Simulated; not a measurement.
# Li2Rh2Sn8Ge, a composed functional: a self-consistent calculation at fixed positions

Program: an electronic-structure code (development build), plane waves with its own PAW datasets. The cell is a crystal's, with a point defect. It was generated, and needn't be a real material.

## Input

Lengths are in Å, energies in eV and positions fractional. Keys for the starting density, mixing and convergence are left out.

```yaml
crystal:
  lattice:
    - [0.011744, 6.768177, 0.02961]
    - [6.772409, 0.011744, -0.010839]
    - [3.401426, 3.364419, -5.830448]
  atoms:
    - { symbol: Li, position: [0.966908, 0.958615, 0.990391] }
    - { symbol: Li, position: [0.508962, 0.516936, 0.01556] }
    - { symbol: Rh, position: [0.280913, 0.246816, 0.48323] }
    - { symbol: Rh, position: [0.781978, 0.787966, 0.482357] }
    - { symbol: Sn, position: [0.696384, 0.527333, 0.322473] }
    - { symbol: Sn, position: [0.531588, 0.050828, 0.288042] }
    - { symbol: Sn, position: [0.041213, 0.160043, 0.257493] }
    - { symbol: Sn, position: [0.182953, 0.752694, 0.303372] }
    - { symbol: Sn, position: [0.825509, 0.280126, 0.75285] }
    - { symbol: Sn, position: [0.013479, 0.816501, 0.688047] }
    - { symbol: Sn, position: [0.465218, 0.959731, 0.678679] }
    - { symbol: Sn, position: [0.317819, 0.500231, 0.760455] }
    - { symbol: Ge, position: [0.11311, 0.624117, 0.978266] }
kpoints:
  mp_grid: { grid: [3, 3, 3], shift: [0.5, 0.0, 0.5] }
magnetization:
  spin_polarized: false
scf:
  occupations: { method: gaussian, width: 0.0121 }
  lower_state_search: "off"
hamiltonian:
  pseudopotentials: { kind: paw }
  xc: { exchange: b88, correlation: pbe }
basis:
  ecutwfc: 420
```

## Result

- Free energy: -65904.7439 eV per cell, -5069.5957 eV per atom (its zero depends on the PAW datasets)
- Energy extrapolated to zero smearing: -65904.7435 eV per cell
- Valence electrons: 166
- k-points at the start of the run: 14
- Spin: not polarised

Electrons near each atom are the smooth valence density's integral over a sphere (radii in Å: Li 1.40, Rh 1.40, Sn 1.40, Ge 1.40). The spheres may overlap, only waves up to 11 Å⁻¹ are summed, and the values aren't ionic charges.

| Atom | Electrons |
|---|---|
| Li 1 | 2.92 |
| Li 2 | 2.67 |
| Rh 3 | 16.36 |
| Rh 4 | 16.63 |
| Sn 5 | 12.28 |
| Sn 6 | 12.48 |
| Sn 7 | 12.46 |
| Sn 8 | 12.39 |
| Sn 9 | 12.15 |
| Sn 10 | 12.55 |
| Sn 11 | 12.60 |
| Sn 12 | 12.65 |
| Ge 13 | 13.78 |

Long-wave Fourier components of the smooth valence density, as its integral over the cell times exp(-iG·r), in electrons:

| h k l | d, Å | Re | Im |
|---|---|---|---|
| 1 0 0 | 5.878 | 11.0 | -11.7 |
| 0 1 1 | 5.867 | -20.9 | -6.42 |
| 0 1 0 | 5.851 | 3.26 | 11.6 |
| 0 0 1 | 5.840 | -33.5 | -1.51 |
| 1 0 1 | 5.834 | 15.5 | -6.71 |
| 1 1 1 | 4.796 | 11.3 | 12.3 |
| 1 -1 0 | 4.779 | -0.17 | -8.33 |
| 1 -1 -1 | 3.714 | -16.1 | 19.2 |
| 1 1 0 | 3.713 | -8.21 | 15.8 |
| 1 1 2 | 3.699 | -32.1 | 21.8 |
| 1 -1 1 | 3.683 | -34.7 | 1.32 |
| 1 0 -1 | 3.388 | 6.78 | -8.00 |
| 0 2 1 | 3.386 | -4.33 | -13.9 |
| 2 0 1 | 3.384 | -10.5 | -10.5 |

This state isn't known to be the ground state.
